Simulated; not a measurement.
# TlSbMn6, a composed functional: a self-consistent calculation at fixed positions

Program: an electronic-structure code (development build), plane waves with its own PAW datasets. The cell is a stack of two films. It was generated, and needn't be a real material.

## Input

Lengths are in Å, energies in eV and positions fractional. Keys for the starting density, mixing and convergence are left out.

```yaml
crystal:
  lattice:
    - [3.486132, -1.8e-05, -0.001368]
    - [1.8e-05, -3.488182, 0.002017]
    - [-0.005027, -0.007411, 12.807877]
  atoms:
    - { symbol: Tl, position: [0.013797, 0.533861, 0.274749] }
    - { symbol: Sb, position: [0.533595, 0.037404, 0.092106] }
    - { symbol: Mn, position: [0.896874, 0.258629, 0.442436], spin: 4.5 }
    - { symbol: Mn, position: [0.913662, 0.267021, 0.639292], spin: -4.5 }
    - { symbol: Mn, position: [0.89649, 0.249655, 0.826623], spin: 4.5 }
    - { symbol: Mn, position: [0.377306, 0.741787, 0.536235], spin: -4.5 }
    - { symbol: Mn, position: [0.373657, 0.747722, 0.73842], spin: 4.5 }
    - { symbol: Mn, position: [0.39839, 0.7503, 0.922406], spin: -4.5 }
kpoints:
  mp_grid: { grid: [5, 5, 2], shift: [0.5, 0.0, 0.0] }
magnetization:
  spin_polarized: true
scf:
  occupations: { method: fermi_dirac }
hamiltonian:
  pseudopotentials: { kind: paw }
  xc: { exchange: r2scan, correlation: pbe }
basis:
  ecutwfc: 500
```

## Result

- Free energy: -41373.5316 eV per cell, -5171.6914 eV per atom (its zero depends on the PAW datasets)
- Energy extrapolated to zero smearing: -41373.4551 eV per cell
- Valence electrons: 118
- k-points at the start of the run: 26
- Spin: collinear
- Total spin moment of the cell: about 0.1 μB

Electrons near each atom are the smooth valence density's integral over a sphere (radii in Å: Tl 1.40, Sb 1.40, Mn 1.40). The spheres may overlap, only waves up to 11 Å⁻¹ are summed, and the values aren't ionic charges. The spin moments are the program's own, from other spheres that don't overlap.

| Atom | Electrons | Spin moment, μB |
|---|---|---|
| Tl 1 | 11.35 | 0.00 |
| Sb 2 | 13.08 | 0.04 |
| Mn 3 | 14.28 | 3.80 |
| Mn 4 | 14.36 | -3.57 |
| Mn 5 | 14.30 | 3.70 |
| Mn 6 | 14.18 | -3.89 |
| Mn 7 | 14.42 | 3.52 |
| Mn 8 | 14.33 | -3.65 |

Long-wave Fourier components of the smooth valence density, as its integral over the cell times exp(-iG·r), in electrons:

| h k l | d, Å | Re | Im |
|---|---|---|---|
| 0 0 1 | 12.808 | -8.50 | 23.6 |
| 0 0 2 | 6.404 | 1.06 | 1.48 |
| 0 0 3 | 4.269 | -10.5 | -1.22 |
| 0 1 0 | 3.488 | -0.64 | -0.56 |
| 1 0 0 | 3.486 | 0.78 | -1.80 |
| 0 1 1 | 3.367 | 7.03 | 9.67 |
| 0 1 -1 | 3.365 | 15.0 | 6.98 |
| 1 0 -1 | 3.364 | -24.2 | 1.43 |
| 1 0 1 | 3.363 | -13.8 | -6.84 |
| 0 0 4 | 3.202 | 0.15 | -2.36 |
| 0 1 2 | 3.065 | 9.79 | -6.47 |
| 1 0 -2 | 3.063 | -13.3 | -12.3 |
| 0 1 -2 | 3.062 | 9.24 | 11.8 |
| 1 0 2 | 3.061 | -15.8 | 9.99 |

This state isn't known to be the ground state.
